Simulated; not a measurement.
# Co2SiSnEr2, PBEsol: a self-consistent calculation at fixed positions

Program: an electronic-structure code (development build), plane waves with its own PAW datasets. The cell is a crystal's, with a point defect. It was generated, and needn't be a real material.

## Input

Lengths are in Å, energies in eV and positions fractional. Keys for the starting density, mixing and convergence are left out.

```yaml
crystal:
  lattice:
    - [4.085463, 0.002802, -0.015935]
    - [0.002802, 4.130982, -0.019244]
    - [-0.026332, -0.0318, 6.721836]
  atoms:
    - { symbol: Co, position: [0.988068, 0.031585, 0.977578] }
    - { symbol: Co, position: [0.529063, 0.537342, 0.001963] }
    - { symbol: Si, position: [0.988907, 0.439018, 0.815364] }
    - { symbol: Sn, position: [0.537672, 0.052331, 0.166076] }
    - { symbol: Er, position: [0.005732, 0.514139, 0.335171] }
    - { symbol: Er, position: [0.561326, 0.994569, 0.699434] }
kpoints:
  mp_grid: { grid: [5, 4, 3], shift: [0.0, 0.0, 0.0] }
magnetization:
  spin_polarized: false
scf:
  occupations: { method: fermi_dirac }
  lower_state_search: "off"
hamiltonian:
  pseudopotentials: { kind: paw }
  xc: pbesol
basis:
  ecutwfc: 420
```

## Result

- Free energy: -40703.6721 eV per cell, -6783.9453 eV per atom (its zero depends on the PAW datasets)
- Energy extrapolated to zero smearing: -40703.0675 eV per cell
- Valence electrons: 96
- k-points at the start of the run: 31
- Spin: not polarised

Electrons near each atom are the smooth valence density's integral over a sphere (radii in Å: Co 1.39, Si 1.40, Sn 1.40, Er 1.40). The spheres may overlap, only waves up to 11 Å⁻¹ are summed, and the values aren't ionic charges.

| Atom | Electrons |
|---|---|
| Co 1 | 17.34 |
| Co 2 | 17.12 |
| Si 3 | 3.89 |
| Sn 4 | 12.88 |
| Er 5 | 20.04 |
| Er 6 | 20.16 |

Long-wave Fourier components of the smooth valence density, as its integral over the cell times exp(-iG·r), in electrons:

| h k l | d, Å | Re | Im |
|---|---|---|---|
| 0 0 1 | 6.721 | 22.9 | -3.94 |
| 0 1 0 | 4.131 | 7.96 | -1.56 |
| 1 0 0 | 4.085 | -6.42 | 12.1 |
| 0 1 -1 | 3.534 | 7.85 | -24.1 |
| 0 1 1 | 3.505 | 6.02 | 19.8 |
| 1 0 -1 | 3.503 | -2.79 | 19.5 |
| 1 0 1 | 3.479 | -11.8 | -13.3 |
| 0 0 2 | 3.361 | 0.47 | 1.08 |
| 1 1 0 | 2.907 | -11.3 | 3.84 |
| 1 -1 0 | 2.903 | -11.7 | 8.68 |
| 1 1 -1 | 2.680 | 29.0 | -12.5 |
| 1 -1 1 | 2.666 | 22.8 | 9.29 |
| 1 -1 -1 | 2.664 | 36.9 | -4.75 |
| 1 1 1 | 2.656 | 30.7 | -0.92 |

This state isn't known to be the ground state.
